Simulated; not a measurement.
# Si2LuPt2, a composed functional: a self-consistent calculation at fixed positions

Program: an electronic-structure code (development build), plane waves with its own PAW datasets. The cell matches entry 1538219 of the Crystallography Open Database, at 1.034 times its volume per atom.

## Input

Lengths are in Å, energies in eV and positions fractional. Keys for the starting density, mixing and convergence are left out.

```yaml
crystal:
  lattice:
    - [0.0, 4.140556, 0.0]
    - [4.140556, 0.0, 0.0]
    - [2.070278, 2.070278, -5.024388]
  atoms:
    - { symbol: Si, position: [0.37, 0.37, 0.26] }
    - { symbol: Si, position: [0.63, 0.63, 0.74] }
    - { symbol: Lu, position: [0.0, 0.0, 0.0] }
    - { symbol: Pt, position: [0.75, 0.25, 0.5] }
    - { symbol: Pt, position: [0.25, 0.75, 0.5] }
kpoints:
  mp_grid: { grid: [5, 5, 4], shift: [0.5, 0.5, 0.0] }
magnetization:
  spin_polarized: false
scf:
  occupations: { method: fermi_dirac }
  lower_state_search: "off"
hamiltonian:
  pseudopotentials: { kind: paw }
  xc:
    exchange: { pbe: { weight: 1.0, kappa: 0.542, mu: 0.1248 } }
    correlation: lyp
basis:
  ecutwfc: 420
```

## Result

- Free energy: -40530.6770 eV per cell, -8106.1354 eV per atom (its zero depends on the PAW datasets)
- Energy extrapolated to zero smearing: -40530.6285 eV per cell
- Valence electrons: 69
- k-points at the start of the run: 33
- Spin: not polarised

Electrons near each atom are the smooth valence density's integral over a sphere (radii in Å: Si 1.40, Lu 1.40, Pt 1.40). The spheres may overlap, only waves up to 11 Å⁻¹ are summed, and the values aren't ionic charges.

| Atom | Electrons |
|---|---|
| Si 1 | 3.91 |
| Si 2 | 3.91 |
| Lu 3 | 22.77 |
| Pt 4 | 17.37 |
| Pt 5 | 17.37 |

Long-wave Fourier components of the smooth valence density, as its integral over the cell times exp(-iG·r), in electrons:

| h k l | d, Å | Re | Im |
|---|---|---|---|
| 0 0 1 | 5.024 | -8.73 | 0.00 |
| 0 1 0 | 3.828 | 16.8 | 0.00 |
| 0 1 1 | 3.828 | 16.8 | 0.00 |
| 1 0 0 | 3.828 | 16.8 | 0.00 |
| 1 0 1 | 3.828 | 16.8 | 0.00 |
| 1 1 1 | 2.928 | -2.41 | 0.00 |
| 1 -1 0 | 2.928 | -2.41 | 0.00 |
| 0 1 2 | 2.604 | 16.6 | 0.00 |
| 0 1 -1 | 2.604 | 16.6 | 0.00 |
| 1 0 2 | 2.604 | 16.6 | 0.00 |
| 1 0 -1 | 2.604 | 16.6 | 0.00 |
| 1 1 0 | 2.530 | 33.3 | 0.00 |
| 1 1 2 | 2.530 | 33.3 | 0.00 |
| 1 -1 1 | 2.530 | 33.3 | 0.00 |

This state isn't known to be the ground state.
